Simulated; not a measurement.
# SnCoS4Cu2, HSE06: a self-consistent calculation at fixed positions

Program: an electronic-structure code (development build), plane waves with its own PAW datasets. The cell is strained, with displaced atoms. It was generated, and needn't be a real material.

## Input

Lengths are in Å, energies in eV and positions fractional. Keys for the starting density, mixing and convergence are left out.

```yaml
crystal:
  lattice:
    - [-0.002467, 5.547375, 0.001876]
    - [5.5478, -0.002467, -0.000943]
    - [2.773609, 2.770578, -5.546995]
  atoms:
    - { symbol: Sn, position: [0.456605, 0.519978, 0.00541] }
    - { symbol: Co, position: [0.958007, 0.926568, 0.100336] }
    - { symbol: S, position: [0.362761, 0.358573, 0.746051] }
    - { symbol: S, position: [0.621125, 0.054163, 0.250299] }
    - { symbol: S, position: [0.917977, 0.86578, 0.747344] }
    - { symbol: S, position: [0.079278, 0.653805, 0.265983] }
    - { symbol: Cu, position: [0.761026, 0.257448, 0.487104] }
    - { symbol: Cu, position: [0.220592, 0.77572, 0.489744] }
kpoints:
  mp_grid: { grid: [2, 2, 2], shift: [0, 0, 0] }
magnetization:
  spin_polarized: false
scf:
  occupations: { method: fermi_dirac }
hamiltonian:
  pseudopotentials: { kind: paw }
  xc: hse06
basis:
  ecutwfc: 420
```

## Result

The hybrid ran on the mesh above. Its free energy and density were then corrected to a 4×4×3 mesh, by adding the change that a PBE run showed between the two meshes.

- Free energy: -28009.9191 eV per cell, -3501.2399 eV per atom (its zero depends on the PAW datasets)
- Valence electrons: 93
- k-points at the start of the run: 8
- Spin: not polarised

Electrons near each atom are the smooth valence density's integral over a sphere (radii in Å: Sn 1.40, Co 1.39, S 1.32, Cu 1.40). The spheres may overlap, only waves up to 11 Å⁻¹ are summed, and the values aren't ionic charges.

| Atom | Electrons |
|---|---|
| Sn 1 | 12.09 |
| Co 2 | 17.39 |
| S 3 | 5.25 |
| S 4 | 5.51 |
| S 5 | 5.34 |
| S 6 | 6.10 |
| Cu 7 | 18.36 |
| Cu 8 | 18.89 |

Long-wave Fourier components of the smooth valence density, as its integral over the cell times exp(-iG·r), in electrons:

| h k l | d, Å | Re | Im |
|---|---|---|---|
| 0 0 1 | 5.548 | -11.5 | -11.9 |
| 1 0 0 | 4.963 | 9.85 | 1.03 |
| 0 1 1 | 4.963 | 4.33 | -2.63 |
| 0 1 0 | 4.961 | 6.29 | 9.84 |
| 1 0 1 | 4.960 | 1.16 | -7.90 |
| 1 -1 0 | 3.925 | -7.98 | -5.56 |
| 1 1 1 | 3.921 | -8.84 | 3.32 |
| 1 -1 -1 | 3.205 | 48.1 | 0.86 |
| 1 -1 1 | 3.203 | 46.4 | 11.3 |
| 1 1 0 | 3.202 | 46.4 | 19.6 |
| 1 1 2 | 3.202 | 50.6 | -14.3 |
| 1 0 -1 | 3.078 | -5.41 | 7.42 |
| 0 1 2 | 3.078 | 1.52 | -8.99 |
| 0 1 -1 | 3.077 | -5.12 | 13.1 |

This state isn't known to be the ground state.
